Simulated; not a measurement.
# MnO6MoBa2, PBE +U: a self-consistent calculation at fixed positions

Program: an electronic-structure code (development build), plane waves with its own PAW datasets. The cell is strained, with displaced atoms. It was generated, and needn't be a real material.

## Input

Lengths are in Å, energies in eV and positions fractional. Keys for the starting density, mixing and convergence are left out.

```yaml
crystal:
  lattice:
    - [-0.00203, 3.951492, 3.949049]
    - [3.950282, 0.003559, 3.94346]
    - [3.95311, 3.948731, 0.000731]
  atoms:
    - { symbol: Mn, position: [0.983868, 0.980915, 0.034717], spin: 4.5 }
    - { symbol: O, position: [0.712849, 0.270259, 0.273137] }
    - { symbol: O, position: [0.315727, 0.70466, 0.265487] }
    - { symbol: O, position: [0.246237, 0.701793, 0.752586] }
    - { symbol: O, position: [0.757543, 0.240685, 0.716406] }
    - { symbol: O, position: [0.228008, 0.282863, 0.721299] }
    - { symbol: O, position: [0.714715, 0.71649, 0.283236] }
    - { symbol: Mo, position: [0.487671, 0.450735, 0.515066], spin: 2.0 }
    - { symbol: Ba, position: [0.211342, 0.211094, 0.281597] }
    - { symbol: Ba, position: [0.760558, 0.748289, 0.760946] }
kpoints:
  mp_grid: { grid: [4, 4, 4], shift: [0.5, 0.0, 0.0] }
magnetization:
  spin_polarized: true
scf:
  occupations: { method: fermi_dirac }
  lower_state_search: "off"
hamiltonian:
  pseudopotentials: { kind: paw }
  xc: pbe
  hubbard:
    projectors: all-electron-ortho-atomic
    sites:
      - { species: Mn, l: d, u_eff: 5.97 }
      - { species: Mo, l: d, u_eff: 3.21 }
basis:
  ecutwfc: 420
```

## Result

- Free energy: -24158.0558 eV per cell, -2415.8056 eV per atom (its zero depends on the PAW datasets)
- Energy extrapolated to zero smearing: -24158.0558 eV per cell
- Valence electrons: 85
- k-points at the start of the run: 32
- Spin: collinear
- Total spin moment of the cell: about 5.0 μB

Electrons near each atom are the smooth valence density's integral over a sphere (radii in Å: Mn 1.40, O 0.95, Mo 1.40, Ba 1.40). The spheres may overlap, only waves up to 11 Å⁻¹ are summed, and the values aren't ionic charges. The spin moments are the program's own, from other spheres that don't overlap.

| Atom | Electrons | Spin moment, μB |
|---|---|---|
| Mn 1 | 14.25 | 4.15 |
| O 2 | 5.99 | 0.01 |
| O 3 | 5.95 | 0.02 |
| O 4 | 5.77 | 0.02 |
| O 5 | 5.81 | 0.02 |
| O 6 | 5.93 | 0.01 |
| O 7 | 5.78 | 0.03 |
| Mo 8 | 15.62 | 0.03 |
| Ba 9 | 7.51 | 0.00 |
| Ba 10 | 7.51 | 0.00 |

Long-wave Fourier components of the smooth valence density, as its integral over the cell times exp(-iG·r), in electrons:

| h k l | d, Å | Re | Im |
|---|---|---|---|
| 1 0 0 | 4.564 | 0.48 | 0.90 |
| 1 1 1 | 4.561 | -4.77 | -3.20 |
| 0 0 1 | 4.560 | -3.33 | -1.58 |
| 0 1 0 | 4.555 | -1.82 | -1.70 |
| 0 1 1 | 3.953 | 21.0 | 3.06 |
| 1 0 1 | 3.948 | 21.5 | 2.78 |
| 1 1 0 | 3.946 | 20.8 | 3.77 |
| 1 0 -1 | 2.794 | 13.6 | -0.27 |
| 1 1 2 | 2.794 | 14.5 | -0.61 |
| 2 1 1 | 2.793 | 14.3 | 5.68 |
| 1 -1 0 | 2.793 | 15.2 | 2.41 |
| 1 2 1 | 2.791 | 13.5 | 4.64 |
| 0 1 -1 | 2.789 | 13.6 | 7.89 |
| 1 -1 -1 | 2.384 | 4.29 | 3.30 |

This state isn't known to be the ground state.
